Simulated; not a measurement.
# Cs2B, PBE: a self-consistent calculation at fixed positions

Program: an electronic-structure code (development build), plane waves with its own PAW datasets. The cell is a known structure type with other elements put in, at an estimated volume. It was generated, and needn't be a real material.

## Input

Lengths are in Å, energies in eV and positions fractional. Keys for the starting density, mixing and convergence are left out.

```yaml
crystal:
  lattice:
    - [4.196374, 0.0, 0.0]
    - [-2.098187, 3.634168, 0.0]
    - [0.0, 0.0, 6.831065]
  atoms:
    - { symbol: Cs, position: [0.3333, 0.6667, 0.23] }
    - { symbol: Cs, position: [0.6667, 0.3333, 0.77] }
    - { symbol: B, position: [0.0, 0.0, 0.0] }
kpoints:
  mp_grid: { grid: [5, 5, 3], shift: [0.0, 0.0, 0.5] }
magnetization:
  spin_polarized: false
scf:
  occupations: { method: gaussian, width: 0.0239 }
  lower_state_search: "off"
hamiltonian:
  pseudopotentials: { kind: paw }
  xc: pbe
basis:
  ecutwfc: 420
```

## Result

- Free energy: -11492.3318 eV per cell, -3830.7773 eV per atom (its zero depends on the PAW datasets)
- Energy extrapolated to zero smearing: -11492.3305 eV per cell
- Valence electrons: 21
- k-points at the start of the run: 24
- Spin: not polarised

Electrons near each atom are the smooth valence density's integral over a sphere (radii in Å: Cs 1.40, B 1.15). The spheres may overlap, only waves up to 11 Å⁻¹ are summed, and the values aren't ionic charges.

| Atom | Electrons |
|---|---|
| Cs 1 | 6.73 |
| Cs 2 | 6.73 |
| B 3 | 2.34 |

Long-wave Fourier components of the smooth valence density, as its integral over the cell times exp(-iG·r), in electrons:

| h k l | d, Å | Re | Im |
|---|---|---|---|
| 0 0 1 | 6.831 | 4.53 | 0.00 |
| 0 1 0 | 3.634 | -2.28 | 0.00 |
| 1 0 0 | 3.634 | -2.28 | 0.00 |
| 1 -1 0 | 3.634 | -2.28 | 0.00 |
| 0 0 2 | 3.416 | -5.67 | 0.00 |
| 1 0 1 | 3.208 | -4.68 | 0.00 |
| 1 0 -1 | 3.208 | 6.94 | 0.00 |
| 0 1 1 | 3.208 | 6.94 | 0.00 |
| 0 1 -1 | 3.208 | -4.68 | 0.00 |
| 1 -1 1 | 3.208 | 6.94 | 0.00 |
| 1 -1 -1 | 3.208 | -4.68 | 0.00 |
| 0 1 2 | 2.489 | 3.33 | 0.00 |
| 0 1 -2 | 2.489 | 1.91 | 0.00 |
| 1 0 2 | 2.489 | 1.91 | 0.00 |

This state isn't known to be the ground state.
